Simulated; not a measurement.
# Ru2O4, PBE +U: a self-consistent calculation at fixed positions

Program: an electronic-structure code (development build), plane waves with its own PAW datasets. The cell is a known structure type with other elements put in, at an estimated volume. It was generated, and needn't be a real material.

## Input

Lengths are in Å, energies in eV and positions fractional. Keys for the starting density, mixing and convergence are left out.

```yaml
crystal:
  lattice:
    - [4.66177556, 0.0, 0.0]
    - [0.0, 4.66177556, 0.0]
    - [0.0, 0.0, 3.06442598]
  atoms:
    - { symbol: Ru, position: [0.0, 0.0, 0.0], spin: 4.0 }
    - { symbol: Ru, position: [0.5, 0.5, 0.5], spin: 4.0 }
    - { symbol: O, position: [0.304, 0.304, 0.0] }
    - { symbol: O, position: [0.696, 0.696, 0.0] }
    - { symbol: O, position: [0.804, 0.196, 0.5] }
    - { symbol: O, position: [0.196, 0.804, 0.5] }
kpoints:
  mp_grid: { grid: [4, 4, 6], shift: [0.0, 0.0, 0.5] }
magnetization:
  spin_polarized: true
scf:
  occupations: { method: fermi_dirac, width: 0.0959 }
hamiltonian:
  pseudopotentials: { kind: paw }
  xc: pbe
  hubbard:
    projectors: all-electron-ortho-atomic
    sites: [{ species: Ru, l: d, u_eff: 2.35 }]
basis:
  ecutwfc: 420
```

## Result

- Free energy: -14019.0811 eV per cell, -2336.5135 eV per atom (its zero depends on the PAW datasets)
- Energy extrapolated to zero smearing: -14019.0647 eV per cell
- Valence electrons: 56
- k-points at the start of the run: 48 (the crystal's symmetry wasn't imposed)
- Spin: collinear
- Total spin moment of the cell: about 0.0 μB

Electrons near each atom are the smooth valence density's integral over a sphere (radii in Å: Ru 1.40, O 0.95). The spheres may overlap, only waves up to 11 Å⁻¹ are summed, and the values aren't ionic charges. The spin moments are the program's own, from other spheres that don't overlap.

| Atom | Electrons | Spin moment, μB |
|---|---|---|
| Ru 1 | 15.54 | 0.96 |
| Ru 2 | 15.54 | -0.96 |
| O 3 | 5.70 | -0.03 |
| O 4 | 5.70 | -0.03 |
| O 5 | 5.70 | 0.03 |
| O 6 | 5.70 | 0.03 |

Long-wave Fourier components of the smooth valence density, as its integral over the cell times exp(-iG·r), in electrons:

| h k l | d, Å | Re | Im |
|---|---|---|---|
| 1 1 0 | 3.296 | 22.4 | 0.00 |
| 1 -1 0 | 3.296 | 22.4 | 0.00 |
| 0 1 1 | 2.561 | 10.9 | 0.00 |
| 0 1 -1 | 2.561 | 10.9 | 0.00 |
| 1 0 1 | 2.561 | 10.9 | 0.00 |
| 1 0 -1 | 2.561 | 10.9 | 0.00 |
| 0 2 0 | 2.331 | 3.37 | 0.00 |
| 2 0 0 | 2.331 | 3.37 | 0.00 |
| 1 1 1 | 2.244 | -12.2 | 0.00 |
| 1 1 -1 | 2.244 | -12.2 | 0.00 |
| 1 -1 1 | 2.244 | 12.2 | 0.00 |
| 1 -1 -1 | 2.244 | 12.2 | 0.00 |
| 1 2 0 | 2.085 | 7.66 | 0.00 |
| 1 -2 0 | 2.085 | -7.66 | 0.00 |

This state isn't known to be the ground state.
